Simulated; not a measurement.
# Dy4Gd2, PBE: a self-consistent calculation at fixed positions

Program: an electronic-structure code (development build), plane waves with its own PAW datasets. The cell is a known structure type with other elements put in, then strained and with its atoms displaced. It was generated, and needn't be a real material.

## Input

Lengths are in Å, energies in eV and positions fractional. Keys for the starting density, mixing and convergence are left out.

```yaml
crystal:
  lattice:
    - [2.629505, 4.565979, 0.105998]
    - [-2.74243, 4.631177, -0.001795]
    - [0.135264, 0.075494, 6.703208]
  atoms:
    - { symbol: Dy, position: [0.009435, 0.975721, 0.967112] }
    - { symbol: Dy, position: [0.995849, 0.998325, 0.509704] }
    - { symbol: Dy, position: [0.347665, 0.327574, 0.739928] }
    - { symbol: Dy, position: [0.66264, 0.647745, 0.240949] }
    - { symbol: Gd, position: [0.332117, 0.341319, 0.250499] }
    - { symbol: Gd, position: [0.673844, 0.69993, 0.754222] }
kpoints:
  mp_grid: { grid: [4, 4, 3], shift: [0.0, 0.0, 0.0] }
magnetization:
  spin_polarized: false
scf:
  occupations: { method: fermi_dirac }
  lower_state_search: "off"
hamiltonian:
  pseudopotentials: { kind: paw }
  xc: pbe
basis:
  ecutwfc: 420
```

## Result

- Free energy: -61057.3825 eV per cell, -10176.2304 eV per atom (its zero depends on the PAW datasets)
- Energy extrapolated to zero smearing: -61055.3381 eV per cell
- Valence electrons: 116
- k-points at the start of the run: 26
- Spin: not polarised

Electrons near each atom are the smooth valence density's integral over a sphere (radii in Å: Dy 1.40, Gd 1.40). The spheres may overlap, only waves up to 11 Å⁻¹ are summed, and the values aren't ionic charges.

| Atom | Electrons |
|---|---|
| Dy 1 | 18.02 |
| Dy 2 | 18.02 |
| Dy 3 | 18.09 |
| Dy 4 | 18.05 |
| Gd 5 | 16.01 |
| Gd 6 | 16.07 |

Long-wave Fourier components of the smooth valence density, as its integral over the cell times exp(-iG·r), in electrons:

| h k l | d, Å | Re | Im |
|---|---|---|---|
| 0 0 1 | 6.698 | -0.09 | 4.79 |
| 0 1 0 | 4.687 | 2.89 | 2.86 |
| 1 1 0 | 4.597 | 2.57 | 3.93 |
| 1 0 0 | 4.585 | 1.14 | 0.29 |
| 0 1 -1 | 3.883 | -2.31 | -4.96 |
| 1 0 1 | 3.868 | 2.22 | 4.13 |
| 1 1 1 | 3.832 | -7.39 | -1.41 |
| 0 1 1 | 3.798 | 1.13 | 12.6 |
| 1 1 -1 | 3.749 | 6.48 | -0.74 |
| 1 0 -1 | 3.704 | -2.93 | -2.93 |
| 0 0 2 | 3.349 | -24.0 | 1.21 |
| 1 0 2 | 2.766 | 44.8 | 3.68 |
| 0 1 -2 | 2.756 | 44.8 | -2.93 |
| 1 1 2 | 2.737 | 43.4 | 4.23 |

This state isn't known to be the ground state.
